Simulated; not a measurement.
# Ag2Hg2P2Pb6, a composed functional: a self-consistent calculation at fixed positions

Program: an electronic-structure code (development build), plane waves with its own PAW datasets. The cell is a known structure type with other elements put in, at an estimated volume. It was generated, and needn't be a real material.

## Input

Lengths are in Å, energies in eV and positions fractional. Keys for the starting density, mixing and convergence are left out.

```yaml
crystal:
  lattice:
    - [-8.143782, 0.0, 0.0]
    - [-1.487336, -5.943002, 3.16648]
    - [-1.487336, 5.943002, 3.16648]
  atoms:
    - { symbol: Ag, position: [0.75, 0.9779, 0.0221] }
    - { symbol: Ag, position: [0.25, 0.0221, 0.9779] }
    - { symbol: Hg, position: [0.2109, 0.7083, 0.3415] }
    - { symbol: Hg, position: [0.7109, 0.3415, 0.7083] }
    - { symbol: P, position: [0.7126, 0.6672, 0.3718] }
    - { symbol: P, position: [0.2126, 0.3718, 0.6672] }
    - { symbol: Pb, position: [0.5786, 0.4229, 0.4407] }
    - { symbol: Pb, position: [0.0786, 0.4407, 0.4229] }
    - { symbol: Pb, position: [0.0172, 0.1856, 0.7538] }
    - { symbol: Pb, position: [0.5172, 0.7538, 0.1856] }
    - { symbol: Pb, position: [0.5631, 0.0225, 0.7669] }
    - { symbol: Pb, position: [0.0631, 0.7669, 0.0225] }
kpoints:
  mp_grid: { grid: [3, 3, 3], shift: [0.5, 0.0, 0.0] }
magnetization:
  spin_polarized: false
scf:
  occupations: { method: methfessel_paxton, width: 0.1451 }
  lower_state_search: "off"
hamiltonian:
  pseudopotentials: { kind: paw }
  xc:
    exchange: { pbe: { weight: 1.0, kappa: 0.503, mu: 0.1488 } }
    correlation: pbe
basis:
  ecutwfc: 420
```

## Result

- Free energy: -114561.9506 eV per cell, -9546.8292 eV per atom (its zero depends on the PAW datasets)
- Energy extrapolated to zero smearing: -114561.9480 eV per cell
- Valence electrons: 172
- k-points at the start of the run: 10
- Spin: not polarised

Electrons near each atom are the smooth valence density's integral over a sphere (radii in Å: Ag 1.40, Hg 1.40, P 1.39, Pb 1.40). The spheres may overlap, only waves up to 11 Å⁻¹ are summed, and the values aren't ionic charges.

| Atom | Electrons |
|---|---|
| Ag 1 | 18.14 |
| Ag 2 | 18.14 |
| Hg 3 | 18.80 |
| Hg 4 | 18.80 |
| P 5 | 4.83 |
| P 6 | 4.83 |
| Pb 7 | 12.25 |
| Pb 8 | 12.25 |
| Pb 9 | 12.19 |
| Pb 10 | 12.19 |
| Pb 11 | 12.23 |
| Pb 12 | 12.23 |

Long-wave Fourier components of the smooth valence density, as its integral over the cell times exp(-iG·r), in electrons:

| h k l | d, Å | Re | Im |
|---|---|---|---|
| 0 1 -1 | 5.943 | 8.09 | 0.00 |
| 0 0 1 | 5.589 | 11.4 | 3.89 |
| 0 1 0 | 5.589 | 11.4 | 3.89 |
| 1 0 1 | 5.573 | -18.4 | 2.90 |
| 1 1 0 | 5.573 | 18.4 | -2.90 |
| 1 1 -1 | 4.627 | -19.8 | 4.14 |
| 1 -1 1 | 4.627 | 19.8 | -4.14 |
| 1 0 -1 | 3.817 | 23.7 | -1.01 |
| 1 -1 0 | 3.817 | -23.7 | 1.01 |
| 2 0 1 | 3.801 | -13.5 | 12.9 |
| 2 1 0 | 3.801 | -13.5 | 12.9 |
| 2 0 0 | 3.686 | -18.6 | -47.5 |
| 0 1 -2 | 3.359 | 20.1 | 20.9 |
| 0 2 -1 | 3.359 | 20.1 | -20.9 |

This state isn't known to be the ground state.
